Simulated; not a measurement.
# Cu2F4, PBE +U: a self-consistent calculation at fixed positions

Program: an electronic-structure code (development build), plane waves with its own PAW datasets. The cell is a known structure type with other elements put in, at an estimated volume. It was generated, and needn't be a real material.

## Input

Lengths are in Å, energies in eV and positions fractional. Keys for the starting density, mixing and convergence are left out.

```yaml
crystal:
  lattice:
    - [4.76167633, 0.0, 0.0]
    - [0.0, 4.76167633, 0.0]
    - [0.0, 0.0, 3.13009592]
  symmetry: { detect: false, time_reversal: true }
  atoms:
    - { symbol: Cu, position: [0.0, 0.0, 0.0], spin: 1.0 }
    - { symbol: Cu, position: [0.5, 0.5, 0.5], spin: 1.0 }
    - { symbol: F, position: [0.304, 0.304, 0.0] }
    - { symbol: F, position: [0.696, 0.696, 0.0] }
    - { symbol: F, position: [0.804, 0.196, 0.5] }
    - { symbol: F, position: [0.196, 0.804, 0.5] }
kpoints:
  mp_grid: { grid: [4, 4, 6], shift: [0.5, 0.5, 0.0] }
magnetization:
  spin_polarized: true
scf:
  occupations: { method: gaussian, width: 0.0615 }
hamiltonian:
  pseudopotentials: { kind: paw }
  xc: pbe
  hubbard:
    projectors: all-electron-ortho-atomic
    sites: [{ species: Cu, l: d, u_eff: 4.55 }]
basis:
  ecutwfc: 420
```

## Result

- Free energy: -16480.0088 eV per cell, -2746.6681 eV per atom (its zero depends on the PAW datasets)
- Energy extrapolated to zero smearing: -16480.0088 eV per cell
- Valence electrons: 66
- k-points at the start of the run: 48
- Spin: collinear
- Total spin moment of the cell: about 0.0 μB

Electrons near each atom are the smooth valence density's integral over a sphere (radii in Å: Cu 1.40, F 0.96). The spheres may overlap, only waves up to 11 Å⁻¹ are summed, and the values aren't ionic charges. The spin moments are the program's own, from other spheres that don't overlap.

| Atom | Electrons | Spin moment, μB |
|---|---|---|
| Cu 1 | 18.51 | -0.79 |
| Cu 2 | 18.51 | 0.79 |
| F 3 | 6.72 | -0.03 |
| F 4 | 6.72 | -0.03 |
| F 5 | 6.72 | 0.03 |
| F 6 | 6.72 | 0.03 |

Long-wave Fourier components of the smooth valence density, as its integral over the cell times exp(-iG·r), in electrons:

| h k l | d, Å | Re | Im |
|---|---|---|---|
| 1 1 0 | 3.367 | 32.5 | 0.00 |
| 1 -1 0 | 3.367 | 32.5 | 0.00 |
| 0 1 1 | 2.616 | 20.2 | 0.00 |
| 0 1 -1 | 2.616 | 20.2 | 0.00 |
| 1 0 1 | 2.616 | 20.2 | 0.00 |
| 1 0 -1 | 2.616 | 20.2 | 0.00 |
| 0 2 0 | 2.381 | 11.0 | 0.00 |
| 2 0 0 | 2.381 | 11.0 | 0.00 |
| 1 1 1 | 2.292 | -16.1 | 0.00 |
| 1 1 -1 | 2.292 | -16.1 | 0.00 |
| 1 -1 1 | 2.292 | 16.1 | 0.00 |
| 1 -1 -1 | 2.292 | 16.1 | 0.00 |
| 1 2 0 | 2.130 | 10.2 | 0.00 |
| 1 -2 0 | 2.130 | -10.2 | 0.00 |

This state isn't known to be the ground state.
